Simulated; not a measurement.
# Dy4Zn4Pd4, BLYP +U: a self-consistent calculation at fixed positions

Program: an electronic-structure code (development build), plane waves with its own PAW datasets. The cell is a known structure type with other elements put in, at an estimated volume. It was generated, and needn't be a real material.

## Input

Lengths are in Å, energies in eV and positions fractional. Keys for the starting density, mixing and convergence are left out.

```yaml
crystal:
  lattice:
    - [7.497488, 0.0, 0.0]
    - [0.0, 4.361371, 0.0]
    - [0.0, 0.0, 8.742272]
  atoms:
    - { symbol: Dy, position: [0.03129, 0.25, 0.67482] }
    - { symbol: Dy, position: [0.46871, 0.75, 0.17482] }
    - { symbol: Dy, position: [0.53129, 0.25, 0.82518] }
    - { symbol: Dy, position: [0.96871, 0.75, 0.32518] }
    - { symbol: Zn, position: [0.1393, 0.25, 0.0612] }
    - { symbol: Zn, position: [0.3607, 0.75, 0.5612] }
    - { symbol: Zn, position: [0.6393, 0.25, 0.4388] }
    - { symbol: Zn, position: [0.8607, 0.75, 0.9388] }
    - { symbol: Pd, position: [0.26713, 0.25, 0.37288] }
    - { symbol: Pd, position: [0.23287, 0.75, 0.87288] }
    - { symbol: Pd, position: [0.76713, 0.25, 0.12712] }
    - { symbol: Pd, position: [0.73287, 0.75, 0.62712] }
kpoints:
  mp_grid: { grid: [3, 4, 2], shift: [0.5, 0.0, 0.0] }
magnetization:
  spin_polarized: false
scf:
  occupations: { method: fermi_dirac }
hamiltonian:
  pseudopotentials: { kind: paw }
  xc: blyp
  hubbard:
    projectors: all-electron-ortho-atomic
    sites:
      - { species: Dy, l: f, u_eff: 3.87 }
      - { species: Pd, l: d, u_eff: 1.2 }
basis:
  ecutwfc: 420
```

## Result

- Free energy: -83762.6973 eV per cell, -6980.2248 eV per atom (its zero depends on the PAW datasets)
- Energy extrapolated to zero smearing: -83762.5913 eV per cell
- Valence electrons: 200
- k-points at the start of the run: 12
- Spin: not polarised

Electrons near each atom are the smooth valence density's integral over a sphere (radii in Å: Dy 1.40, Zn 1.40, Pd 1.40). The spheres may overlap, only waves up to 11 Å⁻¹ are summed, and the values aren't ionic charges.

| Atom | Electrons |
|---|---|
| Dy 1 | 17.84 |
| Dy 2 | 17.84 |
| Dy 3 | 17.84 |
| Dy 4 | 17.84 |
| Zn 5 | 11.08 |
| Zn 6 | 11.08 |
| Zn 7 | 11.08 |
| Zn 8 | 11.08 |
| Pd 9 | 17.24 |
| Pd 10 | 17.24 |
| Pd 11 | 17.24 |
| Pd 12 | 17.24 |

Eigenvalues of the Hubbard occupation matrices (for one spin):

- Dy 1 4f: 0.00 0.00 0.96 0.99 0.99 1.00 1.00
- Dy 2 4f: 0.00 0.00 0.96 0.99 0.99 1.00 1.00
- Dy 3 4f: 0.00 0.00 0.96 0.99 0.99 1.00 1.00
- Dy 4 4f: 0.00 0.00 0.96 0.99 0.99 1.00 1.00
- Pd 9 4d: 0.94 0.95 0.96 0.96 0.96
- Pd 10 4d: 0.94 0.95 0.96 0.96 0.96
- Pd 11 4d: 0.94 0.95 0.96 0.96 0.96
- Pd 12 4d: 0.94 0.95 0.96 0.96 0.96

Long-wave Fourier components of the smooth valence density, as its integral over the cell times exp(-iG·r), in electrons:

| h k l | d, Å | Re | Im |
|---|---|---|---|
| 1 0 1 | 5.691 | -0.37 | 0.00 |
| 1 0 -1 | 5.691 | -0.37 | 0.00 |
| 0 0 2 | 4.371 | -9.58 | 0.00 |
| 0 1 1 | 3.903 | -1.35 | 0.00 |
| 0 1 -1 | 3.903 | 1.35 | 0.00 |
| 1 0 2 | 3.776 | 24.9 | 0.00 |
| 1 0 -2 | 3.776 | -24.9 | 0.00 |
| 2 0 0 | 3.749 | -6.25 | 0.00 |
| 1 1 1 | 3.462 | 15.1 | 0.00 |
| 1 1 -1 | 3.462 | 15.1 | 0.00 |
| 1 -1 1 | 3.462 | -15.1 | 0.00 |
| 1 -1 -1 | 3.462 | -15.1 | 0.00 |
| 2 0 1 | 3.445 | 13.4 | 0.00 |
| 2 0 -1 | 3.445 | -13.4 | 0.00 |

This state isn't known to be the ground state.
